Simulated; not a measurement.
# NiZrC2, a composed functional +U: a self-consistent calculation at fixed positions

Program: an electronic-structure code (development build), plane waves with its own PAW datasets. The cell is a known structure type with other elements put in, then strained and with its atoms displaced. It was generated, and needn't be a real material.

## Input

Lengths are in Å, energies in eV and positions fractional. Keys for the starting density, mixing and convergence are left out.

```yaml
crystal:
  lattice:
    - [-3.392818, -0.006867, 0.003381]
    - [-0.007243, -2.169273, 2.898326]
    - [0.001483, 2.153767, 2.88676]
  atoms:
    - { symbol: Ni, position: [0.507774, 0.626031, 0.629806] }
    - { symbol: Zr, position: [0.970134, 0.958599, 0.024296] }
    - { symbol: C, position: [0.485359, 0.141638, 0.489462] }
    - { symbol: C, position: [0.484059, 0.439295, 0.153797] }
kpoints:
  mp_grid: { grid: [5, 5, 5], shift: [0.5, 0.5, 0.0] }
magnetization:
  spin_polarized: false
scf:
  occupations: { method: fermi_dirac }
  lower_state_search: "off"
hamiltonian:
  pseudopotentials: { kind: paw }
  xc: { exchange: rpbe, correlation: lda }
  hubbard:
    projectors: all-electron-ortho-atomic
    sites: [{ species: Zr, l: d, u_eff: 6.44 }]
basis:
  ecutwfc: 420
```

## Result

- Free energy: -10618.3865 eV per cell, -2654.5966 eV per atom (its zero depends on the PAW datasets)
- Energy extrapolated to zero smearing: -10618.3723 eV per cell
- Valence electrons: 38
- k-points at the start of the run: 63
- Spin: not polarised

Electrons near each atom are the smooth valence density's integral over a sphere (radii in Å: Ni 1.38, Zr 1.40, C 1.06). The spheres may overlap, only waves up to 11 Å⁻¹ are summed, and the values aren't ionic charges.

| Atom | Electrons |
|---|---|
| Ni 1 | 19.13 |
| Zr 2 | 9.99 |
| C 3 | 4.51 |
| C 4 | 4.49 |

Eigenvalues of the Hubbard occupation matrices (for one spin):

- Zr 2 4d: 0.12 0.22 0.27 0.30 0.43

Long-wave Fourier components of the smooth valence density, as its integral over the cell times exp(-iG·r), in electrons:

| h k l | d, Å | Re | Im |
|---|---|---|---|
| 0 1 0 | 3.472 | -4.45 | 9.06 |
| 0 0 1 | 3.454 | -4.43 | 7.20 |
| 1 0 0 | 3.393 | -13.1 | 1.47 |
| 0 1 1 | 2.893 | 1.44 | -9.86 |
| 1 1 0 | 2.432 | 12.5 | -4.94 |
| 1 0 -1 | 2.423 | 13.8 | 8.33 |
| 1 -1 0 | 2.421 | 14.1 | 5.86 |
| 1 0 1 | 2.418 | 12.9 | -7.37 |
| 1 1 1 | 2.203 | 7.18 | 10.6 |
| 1 -1 -1 | 2.199 | 5.78 | -8.76 |
| 0 1 -1 | 2.162 | 13.1 | 1.41 |
| 1 1 -1 | 1.826 | -6.66 | 1.97 |
| 1 -1 1 | 1.820 | -6.20 | 0.03 |
| 0 2 1 | 1.765 | 10.1 | 7.92 |

This state isn't known to be the ground state.
